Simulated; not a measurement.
# Be2H2Br2, r2SCAN: a self-consistent calculation at fixed positions

Program: an electronic-structure code (development build), plane waves with its own PAW datasets. The cell is a known structure type with other elements put in, at an estimated volume. It was generated, and needn't be a real material.

## Input

Lengths are in Å, energies in eV and positions fractional. Keys for the starting density, mixing and convergence are left out.

```yaml
crystal:
  lattice:
    - [3.490062, 0.0, 0.0]
    - [0.0, 3.490062, 0.0]
    - [0.0, 0.0, 7.156526]
  atoms:
    - { symbol: Be, position: [0.0, 0.5, 0.14] }
    - { symbol: Be, position: [0.5, 0.0, 0.86] }
    - { symbol: H, position: [0.0, 0.0, 0.0] }
    - { symbol: H, position: [0.5, 0.5, 0.0] }
    - { symbol: Br, position: [0.0, 0.5, 0.67] }
    - { symbol: Br, position: [0.5, 0.0, 0.33] }
kpoints:
  mp_grid: { grid: [5, 5, 3], shift: [0.0, 0.0, 0.0] }
magnetization:
  spin_polarized: false
scf:
  occupations: { method: fermi_dirac }
  lower_state_search: "off"
hamiltonian:
  pseudopotentials: { kind: paw }
  xc: r2scan
basis:
  ecutwfc: 500
```

## Result

- Free energy: -5802.3968 eV per cell, -967.0661 eV per atom (its zero depends on the PAW datasets)
- Energy extrapolated to zero smearing: -5802.3936 eV per cell
- Valence electrons: 20
- k-points at the start of the run: 12
- Spin: not polarised

Electrons near each atom are the smooth valence density's integral over a sphere (radii in Å: Be 1.31, H 0.66, Br 1.40). The spheres may overlap, only waves up to 11 Å⁻¹ are summed, and the values aren't ionic charges.

| Atom | Electrons |
|---|---|
| Be 1 | 1.04 |
| Be 2 | 1.04 |
| H 3 | 0.64 |
| H 4 | 0.64 |
| Br 5 | 6.08 |
| Br 6 | 6.08 |

Long-wave Fourier components of the smooth valence density, as its integral over the cell times exp(-iG·r), in electrons:

| h k l | d, Å | Re | Im |
|---|---|---|---|
| 0 0 1 | 7.157 | -2.06 | 0.00 |
| 0 0 2 | 3.578 | -2.56 | 0.00 |
| 0 1 1 | 3.137 | 0.00 | -5.01 |
| 0 1 -1 | 3.137 | 0.00 | 5.01 |
| 1 0 1 | 3.137 | 0.00 | 5.01 |
| 1 0 -1 | 3.137 | 0.00 | -5.01 |
| 0 1 2 | 2.498 | 0.00 | 3.33 |
| 0 1 -2 | 2.498 | 0.00 | -3.33 |
| 1 0 2 | 2.498 | 0.00 | -3.33 |
| 1 0 -2 | 2.498 | 0.00 | 3.33 |
| 1 1 0 | 2.468 | -2.49 | 0.00 |
| 1 -1 0 | 2.468 | -2.49 | 0.00 |
| 0 0 3 | 2.385 | 4.23 | 0.00 |
| 1 1 1 | 2.333 | 2.55 | 0.00 |

This state isn't known to be the ground state.
